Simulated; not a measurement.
# Sm2S2, PBE: a self-consistent calculation at fixed positions

Program: an electronic-structure code (development build), plane waves with its own PAW datasets. The cell matches entry 1538686 of the Crystallography Open Database, at 0.982 times its volume per atom.

## Input

Lengths are in Å, energies in eV and positions fractional. Keys for the starting density, mixing and convergence are left out.

```yaml
crystal:
  lattice:
    - [2.92250299, 5.84500597, 2.92250299]
    - [2.92250299, 0.0, 2.92250299]
    - [-2.92250299, 0.0, 2.92250299]
  atoms:
    - { symbol: Sm, position: [0.0, 0.5, 0.5] }
    - { symbol: Sm, position: [0.5, 0.5, 0.0] }
    - { symbol: S, position: [0.0, 0.0, 0.0] }
    - { symbol: S, position: [0.5, 0.0, 0.5] }
kpoints:
  mp_grid: { grid: [3, 5, 4], shift: [0.5, 0.0, 0.0] }
magnetization:
  spin_polarized: true
scf:
  occupations: { method: gaussian, width: 0.0623 }
hamiltonian:
  pseudopotentials: { kind: paw }
  xc: pbe
basis:
  ecutwfc: 420
```

## Result

- Free energy: -18301.8314 eV per cell, -4575.4578 eV per atom (its zero depends on the PAW datasets)
- Energy extrapolated to zero smearing: -18301.8153 eV per cell
- Valence electrons: 44
- k-points at the start of the run: 24
- Spin: collinear
- Total spin moment of the cell: about 11.8 μB

Electrons near each atom are the smooth valence density's integral over a sphere (radii in Å: Sm 1.40, S 1.32). The spheres may overlap, only waves up to 11 Å⁻¹ are summed, and the values aren't ionic charges. The spin moments are the program's own, from other spheres that don't overlap.

| Atom | Electrons | Spin moment, μB |
|---|---|---|
| Sm 1 | 13.75 | 5.64 |
| Sm 2 | 13.75 | 5.64 |
| S 3 | 5.40 | -0.06 |
| S 4 | 5.40 | -0.06 |

Long-wave Fourier components of the smooth valence density, as its integral over the cell times exp(-iG·r), in electrons:

| h k l | d, Å | Re | Im |
|---|---|---|---|
| 2 1 0 | 3.375 | -13.0 | 0.00 |
| 0 1 0 | 3.375 | -13.0 | 0.00 |
| 1 0 -1 | 3.375 | -13.0 | 0.00 |
| 1 0 1 | 3.375 | -13.0 | 0.00 |
| 1 1 1 | 2.922 | 22.3 | 0.00 |
| 1 1 -1 | 2.922 | 22.3 | 0.00 |
| 2 0 0 | 2.922 | 22.3 | 0.00 |
| 0 0 2 | 2.067 | 12.8 | 0.00 |
| 2 2 0 | 2.067 | 12.8 | 0.00 |
| 1 -1 -1 | 2.067 | 12.8 | 0.00 |
| 1 -1 1 | 2.067 | 12.8 | 0.00 |
| 3 1 1 | 2.067 | 12.8 | 0.00 |
| 3 1 -1 | 2.067 | 12.8 | 0.00 |
| 0 1 2 | 1.762 | -7.53 | 0.00 |

This state isn't known to be the ground state. An open f shell has many self-consistent states, and a run often ends in a higher one.
